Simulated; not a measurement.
# Na4ZnAs2, HSE06: a self-consistent calculation at fixed positions

Program: an electronic-structure code (development build), plane waves with its own PAW datasets. The cell is a known structure type with other elements put in, then strained and with its atoms displaced. It was generated, and needn't be a real material.

## Input

Lengths are in Å, energies in eV and positions fractional. Keys for the starting density, mixing and convergence are left out.

```yaml
crystal:
  lattice:
    - [4.903666, 0.02825, 0.033868]
    - [2.475961, 4.396435, 0.073975]
    - [2.512599, 1.577415, 7.839511]
  atoms:
    - { symbol: Na, position: [0.808048, 0.817058, 0.62802] }
    - { symbol: Na, position: [0.170357, 0.25122, 0.381773] }
    - { symbol: Na, position: [0.602402, 0.660566, 0.141096] }
    - { symbol: Na, position: [0.387461, 0.373572, 0.861584] }
    - { symbol: Zn, position: [0.012579, 0.04217, 0.99227] }
    - { symbol: As, position: [0.920339, 0.917656, 0.240458] }
    - { symbol: As, position: [0.041574, 0.133085, 0.717591] }
kpoints:
  mp_grid: { grid: [3, 3, 1], shift: [0, 0, 0] }
magnetization:
  spin_polarized: false
scf:
  occupations: { method: fermi_dirac }
hamiltonian:
  pseudopotentials: { kind: paw }
  xc: hse06
basis:
  ecutwfc: 420
```

## Result

The hybrid ran on the mesh above. Its free energy and density were then corrected to a 4×4×3 mesh, by adding the change that a PBE run showed between the two meshes.

- Free energy: -18981.3748 eV per cell, -2711.6250 eV per atom (its zero depends on the PAW datasets)
- Valence electrons: 78
- k-points at the start of the run: 5
- Spin: not polarised

Electrons near each atom are the smooth valence density's integral over a sphere (radii in Å: Na 1.40, Zn 1.40, As 1.40). The spheres may overlap, only waves up to 11 Å⁻¹ are summed, and the values aren't ionic charges.

| Atom | Electrons |
|---|---|
| Na 1 | 8.31 |
| Na 2 | 8.34 |
| Na 3 | 8.31 |
| Na 4 | 8.29 |
| Zn 5 | 12.13 |
| As 6 | 14.52 |
| As 7 | 14.27 |

Long-wave Fourier components of the smooth valence density, as its integral over the cell times exp(-iG·r), in electrons:

| h k l | d, Å | Re | Im |
|---|---|---|---|
| 0 0 1 | 7.801 | 7.87 | 0.59 |
| 0 1 0 | 4.286 | 22.3 | -5.30 |
| 1 1 1 | 4.247 | 20.6 | -0.43 |
| 1 0 0 | 4.191 | 26.9 | 1.97 |
| 0 1 1 | 4.138 | 14.4 | 0.16 |
| 1 1 0 | 4.003 | 9.05 | -1.96 |
| 1 0 1 | 4.001 | 2.66 | 1.01 |
| 0 0 2 | 3.901 | -15.6 | -5.24 |
| 1 1 2 | 3.506 | -10.3 | -5.64 |
| 0 1 -1 | 3.464 | -12.4 | 1.56 |
| 1 0 -1 | 3.445 | -9.69 | -1.08 |
| 0 1 2 | 3.241 | 15.5 | -8.55 |
| 1 0 2 | 3.148 | 12.6 | -7.20 |
| 1 1 -1 | 3.128 | 13.2 | -2.31 |

This state isn't known to be the ground state.
